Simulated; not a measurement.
# Tl8, a composed functional: a self-consistent calculation at fixed positions

Program: an electronic-structure code (development build), plane waves with its own PAW datasets. The cell is a slab in vacuum. It was generated, and needn't be a real material.

## Input

Lengths are in Å, energies in eV and positions fractional. Keys for the starting density, mixing and convergence are left out.

```yaml
crystal:
  lattice:
    - [3.418872, 0.0, 0.0]
    - [-1.677058, -3.017374, 0.0]
    - [0.0, 0.0, 35.9248971]
  atoms:
    - { symbol: Tl, position: [0.718851, 0.336337, 0.30479277] }
    - { symbol: Tl, position: [0.707537, 0.397178, 0.46037854] }
    - { symbol: Tl, position: [0.529233, 0.203664, 0.61335121] }
    - { symbol: Tl, position: [0.422591, 0.115818, 0.76339529] }
    - { symbol: Tl, position: [0.265737, 0.625061, 0.23660471] }
    - { symbol: Tl, position: [0.285878, 0.717383, 0.37272697] }
    - { symbol: Tl, position: [0.24803, 0.669526, 0.5435195] }
    - { symbol: Tl, position: [0.206619, 0.591809, 0.67870266] }
kpoints:
  mp_grid: { grid: [6, 6, 1], shift: [0.5, 0.5, 0.0] }
magnetization:
  spin_polarized: false
scf:
  occupations: { method: fermi_dirac }
  lower_state_search: "off"
hamiltonian:
  pseudopotentials: { kind: paw }
  xc: { exchange: slater, correlation: lda }
efield:
  axis: 3
  dipole_correction: true
basis:
  ecutwfc: 420
```

## Result

- Free energy: -89171.7152 eV per cell, -11146.4644 eV per atom (its zero depends on the PAW datasets)
- Energy extrapolated to zero smearing: -89171.6528 eV per cell
- Valence electrons: 104
- k-points at the start of the run: 18
- Spin: not polarised

Electrons near each atom are the smooth valence density's integral over a sphere (radii in Å: Tl 1.40). The spheres may overlap, only waves up to 11 Å⁻¹ are summed, and the values aren't ionic charges.

| Atom | Electrons |
|---|---|
| Tl 1 | 11.35 |
| Tl 2 | 11.21 |
| Tl 3 | 11.35 |
| Tl 4 | 11.20 |
| Tl 5 | 11.27 |
| Tl 6 | 11.28 |
| Tl 7 | 11.28 |
| Tl 8 | 11.30 |

Long-wave Fourier components of the smooth valence density, as its integral over the cell times exp(-iG·r), in electrons:

| h k l | d, Å | Re | Im |
|---|---|---|---|
| 0 0 1 | 35.925 | -51.6 | -1.03 |
| 0 0 2 | 17.962 | -19.3 | -2.27 |
| 0 0 3 | 11.975 | 14.8 | 6.29 |
| 0 0 4 | 8.981 | 10.9 | -4.79 |
| 0 0 5 | 7.185 | 1.02 | -1.01 |
| 0 0 6 | 5.987 | -7.72 | 3.79 |
| 0 0 7 | 5.132 | -9.93 | -1.21 |
| 0 0 8 | 4.491 | 5.50 | -0.41 |
| 0 0 9 | 3.992 | 16.9 | -3.97 |
| 0 0 10 | 3.592 | -10.9 | 9.27 |
| 0 0 11 | 3.266 | -3.64 | -6.45 |
| 0 1 0 | 3.017 | -17.5 | 0.18 |
| 0 1 1 | 3.007 | 18.7 | 9.77 |
| 0 1 -1 | 3.007 | 4.81 | -12.0 |

This state isn't known to be the ground state.
